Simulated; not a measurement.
# C2TbAg2Gd2, PBE: a self-consistent calculation at fixed positions

Program: an electronic-structure code (development build), plane waves with its own PAW datasets. The cell is a stack of two films. It was generated, and needn't be a real material.

## Input

Lengths are in Å, energies in eV and positions fractional. Keys for the starting density, mixing and convergence are left out.

```yaml
crystal:
  lattice:
    - [3.567283, 0.045524, -0.003949]
    - [0.045524, 3.623076, -0.095988]
    - [-0.01174, -0.285371, 10.840333]
  atoms:
    - { symbol: C, position: [0.285008, 0.282609, 0.213832] }
    - { symbol: C, position: [0.266981, 0.283285, 0.076112] }
    - { symbol: Tb, position: [0.765286, 0.76388, 0.154358] }
    - { symbol: Ag, position: [0.730363, 0.271451, 0.58562] }
    - { symbol: Ag, position: [0.690096, 0.265138, 0.881017] }
    - { symbol: Gd, position: [0.186283, 0.757295, 0.403991] }
    - { symbol: Gd, position: [0.240544, 0.770229, 0.732317] }
kpoints:
  mp_grid: { grid: [5, 5, 2], shift: [0.5, 0.0, 0.5] }
magnetization:
  spin_polarized: false
scf:
  occupations: { method: fermi_dirac }
  lower_state_search: "off"
hamiltonian:
  pseudopotentials: { kind: paw }
  xc: pbe
basis:
  ecutwfc: 420
```

## Result

- Free energy: -44271.7894 eV per cell, -6324.5413 eV per atom (its zero depends on the PAW datasets)
- Energy extrapolated to zero smearing: -44270.5906 eV per cell
- Valence electrons: 101
- k-points at the start of the run: 25
- Spin: not polarised

Electrons near each atom are the smooth valence density's integral over a sphere (radii in Å: C 1.06, Tb 1.40, Ag 1.40, Gd 1.40). The spheres may overlap, only waves up to 11 Å⁻¹ are summed, and the values aren't ionic charges.

| Atom | Electrons |
|---|---|
| C 1 | 3.86 |
| C 2 | 3.75 |
| Tb 3 | 16.96 |
| Ag 4 | 18.18 |
| Ag 5 | 18.06 |
| Gd 6 | 15.89 |
| Gd 7 | 15.94 |

Long-wave Fourier components of the smooth valence density, as its integral over the cell times exp(-iG·r), in electrons:

| h k l | d, Å | Re | Im |
|---|---|---|---|
| 0 0 1 | 10.829 | -3.74 | 8.70 |
| 0 0 2 | 5.415 | -6.92 | -6.65 |
| 0 1 0 | 3.618 | -1.21 | 3.54 |
| 0 0 3 | 3.610 | -15.6 | -1.47 |
| 1 0 0 | 3.566 | -1.18 | 11.7 |
| 0 1 -1 | 3.488 | -18.3 | -4.22 |
| 1 0 -1 | 3.389 | -2.14 | 18.4 |
| 1 0 1 | 3.386 | -9.27 | 5.42 |
| 0 1 1 | 3.379 | 18.1 | -5.63 |
| 0 1 -2 | 3.085 | -4.27 | -17.2 |
| 1 0 -2 | 2.980 | -14.2 | 10.2 |
| 1 0 2 | 2.977 | 13.6 | 9.83 |
| 0 1 2 | 2.938 | -0.17 | -16.3 |
| 0 0 4 | 2.707 | -23.5 | 9.31 |

This state isn't known to be the ground state.
